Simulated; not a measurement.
# Tl3Y3Mg3, PBE: a self-consistent calculation at fixed positions

Program: an electronic-structure code (development build), plane waves with its own PAW datasets. The cell is disordered. It was generated, and needn't be a real material.

## Input

Lengths are in Å, energies in eV and positions fractional. Keys for the starting density, mixing and convergence are left out.

```yaml
crystal:
  lattice:
    - [5.779457, -0.673556, -0.154439]
    - [-0.516733, 6.695944, 0.584503]
    - [0.528817, -0.3705, 6.285607]
  atoms:
    - { symbol: Tl, position: [0.216996, 0.680556, 0.211414] }
    - { symbol: Tl, position: [0.778159, 0.484318, 0.067229] }
    - { symbol: "Y", position: [0.12976, 0.804846, 0.689851] }
    - { symbol: "Y", position: [0.8659, 0.182614, 0.521366] }
    - { symbol: "Y", position: [0.596746, 0.602181, 0.514927] }
    - { symbol: Tl, position: [0.986097, 0.134874, 0.038772] }
    - { symbol: Mg, position: [0.350979, 0.097021, 0.308494] }
    - { symbol: Mg, position: [0.592397, 0.856935, 0.918381] }
    - { symbol: Mg, position: [0.427686, 0.221108, 0.810263] }
kpoints:
  mp_grid: { grid: [3, 3, 3], shift: [0.5, 0.5, 0.0] }
magnetization:
  spin_polarized: false
scf:
  occupations: { method: fermi_dirac }
  lower_state_search: "off"
hamiltonian:
  pseudopotentials: { kind: paw }
  xc: pbe
basis:
  ecutwfc: 420
```

## Result

- Free energy: -51649.1661 eV per cell, -5738.7962 eV per atom (its zero depends on the PAW datasets)
- Energy extrapolated to zero smearing: -51649.0404 eV per cell
- Valence electrons: 102
- k-points at the start of the run: 14
- Spin: not polarised

Electrons near each atom are the smooth valence density's integral over a sphere (radii in Å: Tl 1.40, Y 1.40, Mg 1.40). The spheres may overlap, only waves up to 11 Å⁻¹ are summed, and the values aren't ionic charges.

| Atom | Electrons |
|---|---|
| Tl 1 | 11.40 |
| Tl 2 | 11.40 |
| Y 3 | 8.89 |
| Y 4 | 8.83 |
| Y 5 | 8.86 |
| Tl 6 | 11.45 |
| Mg 7 | 8.94 |
| Mg 8 | 9.03 |
| Mg 9 | 9.00 |

Long-wave Fourier components of the smooth valence density, as the integral over the cell of the density times exp(-iG·r), in electrons:

| h k l | d, Å | Re | Im |
|---|---|---|---|
| 0 1 0 | 6.610 | 5.84 | -0.62 |
| 0 0 1 | 6.302 | 10.3 | -3.17 |
| 1 0 0 | 5.697 | -1.21 | -0.07 |
| 1 -1 0 | 4.804 | -4.07 | -7.06 |
| 0 1 1 | 4.642 | 1.16 | 4.56 |
| 0 1 -1 | 4.484 | 0.81 | -7.87 |
| 1 0 1 | 4.379 | -2.71 | -1.42 |
| 1 0 -1 | 4.088 | 9.25 | 10.0 |
| 1 1 0 | 3.951 | 7.98 | -14.1 |
| 1 -1 1 | 3.883 | -1.02 | 9.61 |
| 1 -1 -1 | 3.761 | -2.40 | -4.52 |
| 1 1 1 | 3.456 | -16.5 | -6.10 |
| 0 2 0 | 3.305 | -10.9 | -20.4 |
| 1 1 -1 | 3.249 | -0.16 | -1.27 |

This state isn't known to be the ground state.
